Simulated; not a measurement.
# CaMg3Ga2, r2SCAN: a self-consistent calculation at fixed positions

Program: an electronic-structure code (development build), plane waves with its own PAW datasets. The system is an isolated atom, molecule or cluster in a periodic box.

## Input

Lengths are in Å, energies in eV and positions fractional. Keys for the starting density, mixing and convergence are left out.

```yaml
crystal:
  lattice:
    - [12.494808, 0.0, 0.0]
    - [0.0, 13.82691, 0.0]
    - [0.0, 0.0, 13.338244]
  atoms:
    - { symbol: Ca, position: [0.623708639, 0.543054515, 0.540683717] }
    - { symbol: Mg, position: [0.376291361, 0.509235306, 0.647503221] }
    - { symbol: Ga, position: [0.380797063, 0.659961035, 0.533532796] }
    - { symbol: Ga, position: [0.461909157, 0.342123193, 0.595008003] }
    - { symbol: Mg, position: [0.467962015, 0.659297829, 0.352496779] }
    - { symbol: Mg, position: [0.551179011, 0.340038965, 0.412158646] }
kpoints:
  mp_grid: { grid: [1, 1, 1], shift: [0.0, 0.0, 0.0] }
magnetization:
  spin_polarized: false
scf:
  occupations: { method: fermi_dirac }
  lower_state_search: "off"
hamiltonian:
  pseudopotentials: { kind: paw }
  xc: r2scan
basis:
  ecutwfc: 500
```

## Result

- Free energy: -15173.5395 eV per cell, -2528.9232 eV per atom (its zero depends on the PAW datasets)
- Energy extrapolated to zero smearing: -15173.4086 eV per cell
- Valence electrons: 66
- k-points at the start of the run: 1
- Spin: not polarised

Electrons near each atom are the smooth valence density's integral over a sphere (radii in Å: Ca 1.40, Mg 1.40, Ga 1.40). The spheres may overlap, only waves up to 11 Å⁻¹ are summed, and the values aren't ionic charges.

| Atom | Electrons |
|---|---|
| Ca 1 | 8.26 |
| Mg 2 | 8.84 |
| Ga 3 | 11.75 |
| Ga 4 | 11.71 |
| Mg 5 | 8.72 |
| Mg 6 | 8.72 |

Long-wave Fourier components of the smooth valence density, as its integral over the cell times exp(-iG·r), in electrons:

| h k l | d, Å | Re | Im |
|---|---|---|---|
| 0 1 0 | 13.827 | -43.2 | 3.10 |
| 0 0 1 | 13.338 | -52.1 | 7.14 |
| 1 0 0 | 12.495 | -54.1 | -10.9 |
| 0 1 1 | 9.600 | 38.6 | -10.4 |
| 0 1 -1 | 9.600 | 28.9 | 5.85 |
| 1 1 0 | 9.270 | 41.9 | 6.26 |
| 1 -1 0 | 9.270 | 26.8 | 6.13 |
| 1 0 1 | 9.119 | 49.6 | 3.63 |
| 1 0 -1 | 9.119 | 35.2 | 11.1 |
| 1 1 1 | 7.612 | -44.4 | -1.33 |
| 1 1 -1 | 7.612 | -22.4 | -6.53 |
| 1 -1 1 | 7.612 | -20.3 | 4.87 |
| 1 -1 -1 | 7.612 | -20.1 | -10.1 |
| 0 2 0 | 6.913 | -1.20 | -5.14 |

This state isn't known to be the ground state.
